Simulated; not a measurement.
# Eu2N4P2, PBE: a self-consistent calculation at fixed positions

Program: an electronic-structure code (development build), plane waves with its own PAW datasets. The cell is disordered. It was generated, and needn't be a real material.

## Input

Lengths are in Å, energies in eV and positions fractional. Keys for the starting density, mixing and convergence are left out.

```yaml
crystal:
  lattice:
    - [4.536624, -0.475009, -0.289439]
    - [0.45428, 5.358269, 0.049321]
    - [-0.397293, -1.241559, 4.623328]
  atoms:
    - { symbol: Eu, position: [0.179239, 0.096065, 0.239817] }
    - { symbol: Eu, position: [0.668554, 0.643636, 0.253222] }
    - { symbol: "N", position: [0.002442, 0.903174, 0.701457] }
    - { symbol: "N", position: [0.137956, 0.544257, 0.005869] }
    - { symbol: "N", position: [0.838317, 0.575297, 0.752297] }
    - { symbol: "N", position: [0.275863, 0.26401, 0.792355] }
    - { symbol: P, position: [0.79027, 0.225419, 0.813552] }
    - { symbol: P, position: [0.230404, 0.587923, 0.613039] }
kpoints:
  mp_grid: { grid: [4, 4, 4], shift: [0.0, 0.5, 0.0] }
magnetization:
  spin_polarized: false
scf:
  occupations: { method: fermi_dirac }
  lower_state_search: "off"
hamiltonian:
  pseudopotentials: { kind: paw }
  xc: pbe
basis:
  ecutwfc: 420
```

## Result

- Free energy: -20561.6504 eV per cell, -2570.2063 eV per atom (its zero depends on the PAW datasets)
- Energy extrapolated to zero smearing: -20560.9050 eV per cell
- Valence electrons: 64
- k-points at the start of the run: 32
- Spin: not polarised

Electrons near each atom are the smooth valence density's integral over a sphere (radii in Å: Eu 1.40, N 1.02, P 1.39). The spheres may overlap, only waves up to 11 Å⁻¹ are summed, and the values aren't ionic charges.

| Atom | Electrons |
|---|---|
| Eu 1 | 14.86 |
| Eu 2 | 14.91 |
| N 3 | 4.75 |
| N 4 | 4.76 |
| N 5 | 4.78 |
| N 6 | 4.67 |
| P 7 | 4.78 |
| P 8 | 4.96 |

Long-wave Fourier components of the smooth valence density, as its integral over the cell times exp(-iG·r), in electrons:

| h k l | d, Å | Re | Im |
|---|---|---|---|
| 0 1 0 | 5.192 | -4.50 | 2.63 |
| 0 0 1 | 4.607 | 3.40 | -8.62 |
| 1 0 0 | 4.534 | 8.78 | -4.22 |
| 0 1 -1 | 4.001 | -6.16 | 0.55 |
| 1 -1 0 | 3.506 | 20.2 | -8.58 |
| 1 0 -1 | 3.456 | 2.14 | -7.84 |
| 1 1 0 | 3.330 | -7.60 | -14.2 |
| 1 1 -1 | 3.108 | 17.6 | -3.42 |
| 0 1 1 | 3.072 | 0.79 | -5.45 |
| 1 0 1 | 3.046 | 0.91 | 3.25 |
| 1 -1 1 | 2.902 | -4.19 | -12.5 |
| 1 -1 -1 | 2.691 | -0.31 | 13.6 |
| 0 2 0 | 2.596 | 2.63 | -18.1 |
| 0 2 -1 | 2.564 | 16.3 | -0.08 |

This state isn't known to be the ground state.
